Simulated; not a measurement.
# LaO3Co, PBE0: a self-consistent calculation at fixed positions

Program: an electronic-structure code (development build), plane waves with its own PAW datasets. The cell is a known structure type with other elements put in, at an estimated volume. It was generated, and needn't be a real material.

## Input

Lengths are in Å, energies in eV and positions fractional. Keys for the starting density, mixing and convergence are left out.

```yaml
crystal:
  lattice:
    - [3.864298, 0.0, 0.0]
    - [0.0, 3.864298, 0.0]
    - [0.0, 0.0, 3.864298]
  atoms:
    - { symbol: La, position: [0.0, 0.0, 0.0] }
    - { symbol: O, position: [0.5, 0.5, 0.0] }
    - { symbol: O, position: [0.0, 0.5, 0.5] }
    - { symbol: O, position: [0.5, 0.0, 0.5] }
    - { symbol: Co, position: [0.5, 0.5, 0.5] }
kpoints:
  mp_grid: { grid: [3, 3, 3], shift: [0, 0, 0] }
magnetization:
  spin_polarized: false
scf:
  occupations: { method: fermi_dirac }
hamiltonian:
  pseudopotentials: { kind: paw }
  xc: pbe0
basis:
  ecutwfc: 420
```

## Result

The hybrid ran on the mesh above. Its free energy and density were then corrected to a 5×5×5 mesh, by adding the change that a PBE run showed between the two meshes.

- Free energy: -13083.9570 eV per cell, -2616.7914 eV per atom (its zero depends on the PAW datasets)
- Valence electrons: 46
- k-points at the start of the run: 4
- Spin: not polarised

Electrons near each atom are the smooth valence density's integral over a sphere (radii in Å: La 1.40, O 0.95, Co 1.39). The spheres may overlap, only waves up to 11 Å⁻¹ are summed, and the values aren't ionic charges.

| Atom | Electrons |
|---|---|
| La 1 | 7.95 |
| O 2 | 5.74 |
| O 3 | 5.74 |
| O 4 | 5.74 |
| Co 5 | 17.60 |

Long-wave Fourier components of the smooth valence density, as its integral over the cell times exp(-iG·r), in electrons:

| h k l | d, Å | Re | Im |
|---|---|---|---|
| 0 0 1 | 3.864 | -13.2 | 0.00 |
| 0 1 0 | 3.864 | -13.2 | 0.00 |
| 1 0 0 | 3.864 | -13.2 | 0.00 |
| 0 1 1 | 2.732 | 10.9 | 0.00 |
| 0 1 -1 | 2.732 | 10.9 | 0.00 |
| 1 0 1 | 2.732 | 10.9 | 0.00 |
| 1 0 -1 | 2.732 | 10.9 | 0.00 |
| 1 1 0 | 2.732 | 10.9 | 0.00 |
| 1 -1 0 | 2.732 | 10.9 | 0.00 |
| 1 1 1 | 2.231 | 2.17 | 0.00 |
| 1 1 -1 | 2.231 | 2.17 | 0.00 |
| 1 -1 1 | 2.231 | 2.17 | 0.00 |
| 1 -1 -1 | 2.231 | 2.17 | 0.00 |
| 0 0 2 | 1.932 | 19.0 | 0.00 |

This state isn't known to be the ground state.
